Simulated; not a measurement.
# EuGeS4Sr2, r2SCAN: a self-consistent calculation at fixed positions

Program: an electronic-structure code (development build), plane waves with its own PAW datasets. The cell is a known structure type with other elements put in, at an estimated volume. It was generated, and needn't be a real material.

## Input

Lengths are in Å, energies in eV and positions fractional. Keys for the starting density, mixing and convergence are left out.

```yaml
crystal:
  lattice:
    - [-3.5320129, 3.5320129, 4.15334129]
    - [3.5320129, -3.5320129, 4.15334129]
    - [3.5320129, 3.5320129, -4.15334129]
  atoms:
    - { symbol: Eu, position: [0.0, 0.0, 0.0] }
    - { symbol: Ge, position: [0.5, 0.5, 0.0] }
    - { symbol: S, position: [0.46722, 0.46722, 0.60724] }
    - { symbol: S, position: [0.53278, 0.14002, 0.0] }
    - { symbol: S, position: [0.85998, 0.85998, 0.39276] }
    - { symbol: S, position: [0.14002, 0.53278, 0.0] }
    - { symbol: Sr, position: [0.75, 0.25, 0.5] }
    - { symbol: Sr, position: [0.25, 0.75, 0.5] }
kpoints:
  mp_grid: { grid: [4, 4, 4], shift: [0.0, 0.0, 0.0] }
magnetization:
  spin_polarized: true
scf:
  occupations: { method: fermi_dirac }
hamiltonian:
  pseudopotentials: { kind: paw }
  xc: r2scan
basis:
  ecutwfc: 500
```

## Result

- Free energy: -23826.7197 eV per cell, -2978.3400 eV per atom (its zero depends on the PAW datasets)
- Energy extrapolated to zero smearing: -23826.7054 eV per cell
- Valence electrons: 75
- k-points at the start of the run: 13
- Spin: collinear
- Total spin moment of the cell: about 7.1 μB

Electrons near each atom are the smooth valence density's integral over a sphere (radii in Å: Eu 1.40, Ge 1.40, S 1.32, Sr 1.40). The spheres may overlap, only waves up to 11 Å⁻¹ are summed, and the values aren't ionic charges. The spin moments are the program's own, from other spheres that don't overlap.

| Atom | Electrons | Spin moment, μB |
|---|---|---|
| Eu 1 | 14.72 | 6.96 |
| Ge 2 | 12.98 | -0.01 |
| S 3 | 5.46 | -0.02 |
| S 4 | 5.46 | -0.02 |
| S 5 | 5.46 | -0.02 |
| S 6 | 5.46 | -0.02 |
| Sr 7 | 8.25 | 0.00 |
| Sr 8 | 8.25 | 0.00 |

Long-wave Fourier components of the smooth valence density, as its integral over the cell times exp(-iG·r), in electrons:

| h k l | d, Å | Re | Im |
|---|---|---|---|
| 0 1 -1 | 5.381 | -1.73 | 0.00 |
| 1 0 0 | 5.381 | -1.73 | 0.00 |
| 0 1 0 | 5.381 | -1.73 | 0.00 |
| 1 0 -1 | 5.381 | -1.73 | 0.00 |
| 0 0 1 | 4.995 | 12.9 | 0.00 |
| 1 -1 0 | 4.995 | 12.9 | 0.00 |
| 1 1 -1 | 4.153 | 2.74 | 0.00 |
| 1 -1 1 | 3.532 | 21.6 | 0.00 |
| 1 -1 -1 | 3.532 | 21.6 | 0.00 |
| 0 2 -1 | 3.194 | 29.8 | -9.50 |
| 1 1 0 | 3.194 | 29.8 | 9.50 |
| 1 1 -2 | 3.194 | 29.8 | 9.50 |
| 2 0 -1 | 3.194 | 29.8 | -9.50 |
| 0 1 1 | 2.953 | 1.61 | -5.25 |

This state isn't known to be the ground state.
